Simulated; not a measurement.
# PdAl2, PBE: a self-consistent calculation at fixed positions

Program: an electronic-structure code (development build), plane waves with its own PAW datasets. The cell is a known structure type with other elements put in, then strained and with its atoms displaced. It was generated, and needn't be a real material.

## Input

Lengths are in Å, energies in eV and positions fractional. Keys for the starting density, mixing and convergence are left out.

```yaml
crystal:
  lattice:
    - [-0.028489, 2.93464, 3.014059]
    - [2.909638, 0.018724, 2.966846]
    - [2.904392, 2.882182, 0.023969]
  atoms:
    - { symbol: Pd, position: [0.041359, 0.984334, 0.97363] }
    - { symbol: Al, position: [0.246925, 0.229423, 0.235989] }
    - { symbol: Al, position: [0.738923, 0.746083, 0.749363] }
kpoints:
  mp_grid: { grid: [5, 5, 5], shift: [0.0, 0.5, 0.0] }
magnetization:
  spin_polarized: false
scf:
  occupations: { method: fermi_dirac }
  lower_state_search: "off"
hamiltonian:
  pseudopotentials: { kind: paw }
  xc: pbe
basis:
  ecutwfc: 420
```

## Result

- Free energy: -8049.5195 eV per cell, -2683.1732 eV per atom (its zero depends on the PAW datasets)
- Energy extrapolated to zero smearing: -8049.4986 eV per cell
- Valence electrons: 24
- k-points at the start of the run: 63
- Spin: not polarised

Electrons near each atom are the smooth valence density's integral over a sphere (radii in Å: Pd 1.40, Al 1.40). The spheres may overlap, only waves up to 11 Å⁻¹ are summed, and the values aren't ionic charges.

| Atom | Electrons |
|---|---|
| Pd 1 | 17.72 |
| Al 2 | 2.30 |
| Al 3 | 2.28 |

Long-wave Fourier components of the smooth valence density, as its integral over the cell times exp(-iG·r), in electrons:

| h k l | d, Å | Re | Im |
|---|---|---|---|
| 1 0 0 | 3.435 | 12.3 | -3.34 |
| 1 1 1 | 3.391 | 12.6 | 0.01 |
| 0 1 0 | 3.363 | 12.7 | 1.25 |
| 0 0 1 | 3.354 | 12.5 | 2.10 |
| 1 1 0 | 2.978 | 10.5 | -2.01 |
| 0 1 1 | 2.921 | 10.2 | 2.89 |
| 1 0 1 | 2.898 | 10.5 | -1.16 |
| 2 1 1 | 2.103 | 7.40 | -2.01 |
| 1 0 -1 | 2.093 | 6.93 | -3.21 |
| 1 2 1 | 2.077 | 7.49 | 0.75 |
| 1 -1 0 | 2.069 | 6.99 | -2.68 |
| 0 1 -1 | 2.052 | 7.39 | -0.51 |
| 1 1 2 | 2.046 | 7.23 | 1.23 |
| 2 1 0 | 1.806 | 5.59 | -2.52 |

This state isn't known to be the ground state.
